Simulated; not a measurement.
# Au4Be2, PBEsol: a self-consistent calculation at fixed positions

Program: an electronic-structure code (development build), plane waves with its own PAW datasets. The cell is a known structure type with other elements put in, at an estimated volume. It was generated, and needn't be a real material.

## Input

Lengths are in Å, energies in eV and positions fractional. Keys for the starting density, mixing and convergence are left out.

```yaml
crystal:
  lattice:
    - [0.0, 0.0, 4.779214]
    - [4.801631, 0.0, 0.0]
    - [2.400815, 4.485632, -2.389607]
  atoms:
    - { symbol: Au, position: [0.11501, 0.09919, 0.23002] }
    - { symbol: Au, position: [0.88499, 0.90081, 0.76998] }
    - { symbol: Au, position: [0.38499, 0.32921, 0.76998] }
    - { symbol: Au, position: [0.61501, 0.67079, 0.23002] }
    - { symbol: Be, position: [0.25, 0.0, 0.0] }
    - { symbol: Be, position: [0.75, 0.0, 0.0] }
kpoints:
  mp_grid: { grid: [4, 4, 4], shift: [0.0, 0.0, 0.0] }
magnetization:
  spin_polarized: false
scf:
  occupations: { method: fermi_dirac }
  lower_state_search: "off"
hamiltonian:
  pseudopotentials: { kind: paw }
  xc: pbesol
basis:
  ecutwfc: 420
```

## Result

- Free energy: -52201.3408 eV per cell, -8700.2235 eV per atom (its zero depends on the PAW datasets)
- Energy extrapolated to zero smearing: -52201.3060 eV per cell
- Valence electrons: 80
- k-points at the start of the run: 18
- Spin: not polarised

Electrons near each atom are the smooth valence density's integral over a sphere (radii in Å: Au 1.40, Be 1.31). The spheres may overlap, only waves up to 11 Å⁻¹ are summed, and the values aren't ionic charges.

| Atom | Electrons |
|---|---|
| Au 1 | 18.10 |
| Au 2 | 18.10 |
| Au 3 | 18.10 |
| Au 4 | 18.10 |
| Be 5 | 5.87 |
| Be 6 | 5.87 |

Long-wave Fourier components of the smooth valence density, as its integral over the cell times exp(-iG·r), in electrons:

| h k l | d, Å | Re | Im |
|---|---|---|---|
| 0 0 1 | 4.486 | 10.2 | 0.00 |
| 0 1 0 | 4.233 | 12.3 | 0.00 |
| 0 1 1 | 4.233 | 12.3 | 0.00 |
| 1 1 1 | 2.703 | -40.8 | 0.00 |
| 1 1 -1 | 2.703 | 40.8 | 0.00 |
| 1 -1 0 | 2.703 | 40.8 | 0.00 |
| 1 -1 -2 | 2.703 | -40.8 | 0.00 |
| 0 1 -1 | 2.538 | -4.28 | 0.00 |
| 0 1 2 | 2.538 | -4.28 | 0.00 |
| 0 2 1 | 2.401 | -32.3 | 0.00 |
| 2 0 -1 | 2.390 | 36.1 | 0.00 |
| 0 0 2 | 2.243 | -32.0 | 0.00 |
| 0 2 0 | 2.117 | -3.27 | 0.00 |
| 0 2 2 | 2.117 | -3.27 | 0.00 |

This state isn't known to be the ground state.
